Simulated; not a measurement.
# Ga8Hf4, PBE: a self-consistent calculation at fixed positions

Program: an electronic-structure code (development build), plane waves with its own PAW datasets. The cell matches entry 1522868 of the Crystallography Open Database, at 1.027 times its volume per atom.

## Input

Lengths are in Å, energies in eV and positions fractional. Keys for the starting density, mixing and convergence are left out.

```yaml
crystal:
  lattice:
    - [0.0, 4.081515, 0.0]
    - [4.081515, 0.0, 0.0]
    - [2.040758, 2.040758, -12.834681]
  atoms:
    - { symbol: Ga, position: [0.25, 0.25, 0.5] }
    - { symbol: Ga, position: [0.0, 0.5, 0.0] }
    - { symbol: Ga, position: [0.5, 0.0, 0.0] }
    - { symbol: Ga, position: [0.75, 0.75, 0.5] }
    - { symbol: Ga, position: [0.414, 0.414, 0.172] }
    - { symbol: Ga, position: [0.164, 0.664, 0.672] }
    - { symbol: Ga, position: [0.336, 0.836, 0.328] }
    - { symbol: Ga, position: [0.586, 0.586, 0.828] }
    - { symbol: Hf, position: [0.074, 0.074, 0.852] }
    - { symbol: Hf, position: [0.824, 0.324, 0.352] }
    - { symbol: Hf, position: [0.676, 0.176, 0.648] }
    - { symbol: Hf, position: [0.926, 0.926, 0.148] }
kpoints:
  mp_grid: { grid: [5, 5, 2], shift: [0.5, 0.5, 0.5] }
magnetization:
  spin_polarized: false
scf:
  occupations: { method: fermi_dirac }
  lower_state_search: "off"
hamiltonian:
  pseudopotentials: { kind: paw }
  xc: pbe
basis:
  ecutwfc: 420
```

## Result

- Free energy: -93154.9964 eV per cell, -7762.9164 eV per atom (its zero depends on the PAW datasets)
- Energy extrapolated to zero smearing: -93154.9333 eV per cell
- Valence electrons: 208
- k-points at the start of the run: 15
- Spin: not polarised

Electrons near each atom are the smooth valence density's integral over a sphere (radii in Å: Ga 1.40, Hf 1.40). The spheres may overlap, only waves up to 11 Å⁻¹ are summed, and the values aren't ionic charges.

| Atom | Electrons |
|---|---|
| Ga 1 | 12.20 |
| Ga 2 | 12.20 |
| Ga 3 | 12.20 |
| Ga 4 | 12.20 |
| Ga 5 | 12.14 |
| Ga 6 | 12.14 |
| Ga 7 | 12.14 |
| Ga 8 | 12.14 |
| Hf 9 | 24.00 |
| Hf 10 | 24.00 |
| Hf 11 | 24.00 |
| Hf 12 | 24.00 |

Long-wave Fourier components of the smooth valence density, as its integral over the cell times exp(-iG·r), in electrons:

| h k l | d, Å | Re | Im |
|---|---|---|---|
| 0 0 2 | 6.417 | -5.81 | 0.00 |
| 0 1 0 | 4.031 | 18.6 | -18.6 |
| 0 1 1 | 4.031 | 18.6 | 18.6 |
| 1 0 0 | 4.031 | 18.6 | 18.6 |
| 1 0 1 | 4.031 | 18.6 | -18.6 |
| 0 1 2 | 3.684 | 7.89 | -7.89 |
| 1 0 2 | 3.684 | 7.89 | 7.89 |
| 0 1 -1 | 3.684 | 7.89 | 7.89 |
| 1 0 -1 | 3.684 | 7.89 | -7.89 |
| 0 0 4 | 3.209 | -37.4 | 0.00 |
| 0 1 3 | 3.195 | -7.65 | -7.65 |
| 0 1 -2 | 3.195 | -7.65 | 7.65 |
| 1 0 3 | 3.195 | -7.65 | 7.65 |
| 1 0 -2 | 3.195 | -7.65 | -7.65 |

This state isn't known to be the ground state.
